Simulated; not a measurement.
# Y8Sb6, r2SCAN: a self-consistent calculation at fixed positions

Program: an electronic-structure code (development build), plane waves with its own PAW datasets. The cell is strained, with displaced atoms. It was generated, and needn't be a real material.

## Input

Lengths are in Å, energies in eV and positions fractional. Keys for the starting density, mixing and convergence are left out.

```yaml
crystal:
  lattice:
    - [-4.567611, 4.61843, 4.666115]
    - [4.545471, -4.584905, 4.610449]
    - [4.595698, 4.612992, -4.632589]
  atoms:
    - { symbol: "Y", position: [0.150794, 0.200822, 0.201408] }
    - { symbol: "Y", position: [0.856182, 0.543855, 0.00468] }
    - { symbol: "Y", position: [0.530158, 0.012388, 0.378748] }
    - { symbol: "Y", position: [0.029228, 0.847549, 0.543527] }
    - { symbol: "Y", position: [0.350218, 0.461164, 0.016749] }
    - { symbol: "Y", position: [0.607309, 0.631318, 0.666896] }
    - { symbol: "Y", position: [0.019082, 0.368597, 0.525123] }
    - { symbol: "Y", position: [0.527535, 0.015066, 0.865707] }
    - { symbol: Sb, position: [0.243942, 0.67564, 0.402876] }
    - { symbol: Sb, position: [0.353629, 0.291364, 0.622233] }
    - { symbol: Sb, position: [0.801283, 0.905707, 0.153774] }
    - { symbol: Sb, position: [0.076006, 0.730493, 0.867437] }
    - { symbol: Sb, position: [0.663108, 0.42054, 0.272119] }
    - { symbol: Sb, position: [0.914028, 0.153646, 0.748084] }
kpoints:
  mp_grid: { grid: [3, 3, 3], shift: [0.5, 0.0, 0.5] }
magnetization:
  spin_polarized: false
scf:
  occupations: { method: gaussian, width: 0.1122 }
  lower_state_search: "off"
hamiltonian:
  pseudopotentials: { kind: paw }
  xc: r2scan
basis:
  ecutwfc: 500
```

## Result

- Free energy: -69884.3883 eV per cell, -4991.7420 eV per atom (its zero depends on the PAW datasets)
- Energy extrapolated to zero smearing: -69884.3408 eV per cell
- Valence electrons: 178
- k-points at the start of the run: 14
- Spin: not polarised

Electrons near each atom are the smooth valence density's integral over a sphere (radii in Å: Y 1.40, Sb 1.40). The spheres may overlap, only waves up to 11 Å⁻¹ are summed, and the values aren't ionic charges.

| Atom | Electrons |
|---|---|
| Y 1 | 8.96 |
| Y 2 | 8.97 |
| Y 3 | 8.78 |
| Y 4 | 8.95 |
| Y 5 | 8.91 |
| Y 6 | 9.01 |
| Y 7 | 9.00 |
| Y 8 | 8.80 |
| Sb 9 | 13.37 |
| Sb 10 | 13.47 |
| Sb 11 | 13.33 |
| Sb 12 | 13.35 |
| Sb 13 | 13.31 |
| Sb 14 | 13.33 |

Long-wave Fourier components of the smooth valence density, as the integral over the cell of the density times exp(-iG·r), in electrons:

| h k l | d, Å | Re | Im |
|---|---|---|---|
| 1 0 0 | 6.567 | 11.6 | -0.55 |
| 1 0 -1 | 6.527 | -2.23 | 7.05 |
| 0 1 -1 | 6.520 | -0.65 | 3.32 |
| 0 0 1 | 6.515 | -7.88 | 3.10 |
| 0 1 0 | 6.495 | -7.96 | -0.19 |
| 1 -1 0 | 6.475 | 6.25 | -0.01 |
| 1 1 -1 | 4.638 | -5.53 | 7.42 |
| 1 -1 1 | 4.616 | 3.05 | -3.40 |
| 1 -1 -1 | 4.571 | 6.64 | -3.61 |
| 2 0 -1 | 3.786 | 6.43 | -21.7 |
| 1 1 0 | 3.781 | 3.21 | 18.1 |
| 1 0 1 | 3.779 | 11.5 | 22.4 |
| 1 1 -2 | 3.776 | -9.78 | 4.63 |
| 2 -1 0 | 3.770 | 0.13 | 7.62 |

This state isn't known to be the ground state.
